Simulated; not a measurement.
# O2H2Ca, HSE06: a self-consistent calculation at fixed positions

Program: an electronic-structure code (development build), plane waves with its own PAW datasets. The cell matches entry 1001769 of the Crystallography Open Database, at 1.011 times its volume per atom.

## Input

Lengths are in Å, energies in eV and positions fractional. Keys for the starting density, mixing and convergence are left out.

```yaml
crystal:
  lattice:
    - [3.6020288, 0.0, 0.0]
    - [-1.8010144, 3.11945329, 0.0]
    - [0.0, 0.0, 4.92882793]
  atoms:
    - { symbol: O, position: [0.3333, 0.6667, 0.7659] }
    - { symbol: O, position: [0.6667, 0.3333, 0.2341] }
    - { symbol: H, position: [0.3333, 0.6667, 0.5715] }
    - { symbol: H, position: [0.6667, 0.3333, 0.4285] }
    - { symbol: Ca, position: [0.0, 0.0, 0.0] }
kpoints:
  mp_grid: { grid: [4, 4, 2], shift: [0, 0, 0] }
magnetization:
  spin_polarized: false
scf:
  occupations: { method: fermi_dirac }
hamiltonian:
  pseudopotentials: { kind: paw }
  xc: hse06
basis:
  ecutwfc: 420
```

## Result

The hybrid ran on the mesh above. Its free energy and density were then corrected to a 6×6×4 mesh, by adding the change that a PBE run showed between the two meshes.

- Free energy: -2988.4912 eV per cell, -597.6982 eV per atom (its zero depends on the PAW datasets)
- Valence electrons: 24
- k-points at the start of the run: 14
- Spin: not polarised

Electrons near each atom are the smooth valence density's integral over a sphere (radii in Å: O 0.95, H 0.66, Ca 1.40). The spheres may overlap, only waves up to 11 Å⁻¹ are summed, and the values aren't ionic charges.

| Atom | Electrons |
|---|---|
| O 1 | 5.89 |
| O 2 | 5.89 |
| H 3 | 1.08 |
| H 4 | 1.08 |
| Ca 5 | 8.53 |

Long-wave Fourier components of the smooth valence density, as its integral over the cell times exp(-iG·r), in electrons:

| h k l | d, Å | Re | Im |
|---|---|---|---|
| 0 0 1 | 4.929 | 7.48 | 0.00 |
| 0 1 0 | 3.119 | 0.58 | 0.00 |
| 1 0 0 | 3.119 | 0.58 | 0.00 |
| 1 -1 0 | 3.119 | 0.57 | 0.00 |
| 1 0 1 | 2.636 | 12.6 | 0.00 |
| 1 0 -1 | 2.636 | -2.52 | 0.00 |
| 0 1 1 | 2.636 | -2.52 | 0.00 |
| 0 1 -1 | 2.636 | 12.6 | 0.00 |
| 1 -1 1 | 2.636 | -2.52 | 0.00 |
| 1 -1 -1 | 2.636 | 12.6 | 0.00 |
| 0 0 2 | 2.464 | -2.64 | 0.00 |
| 0 1 2 | 1.934 | 5.56 | 0.00 |
| 0 1 -2 | 1.934 | 6.68 | 0.00 |
| 1 0 2 | 1.934 | 6.68 | 0.00 |

This state isn't known to be the ground state.
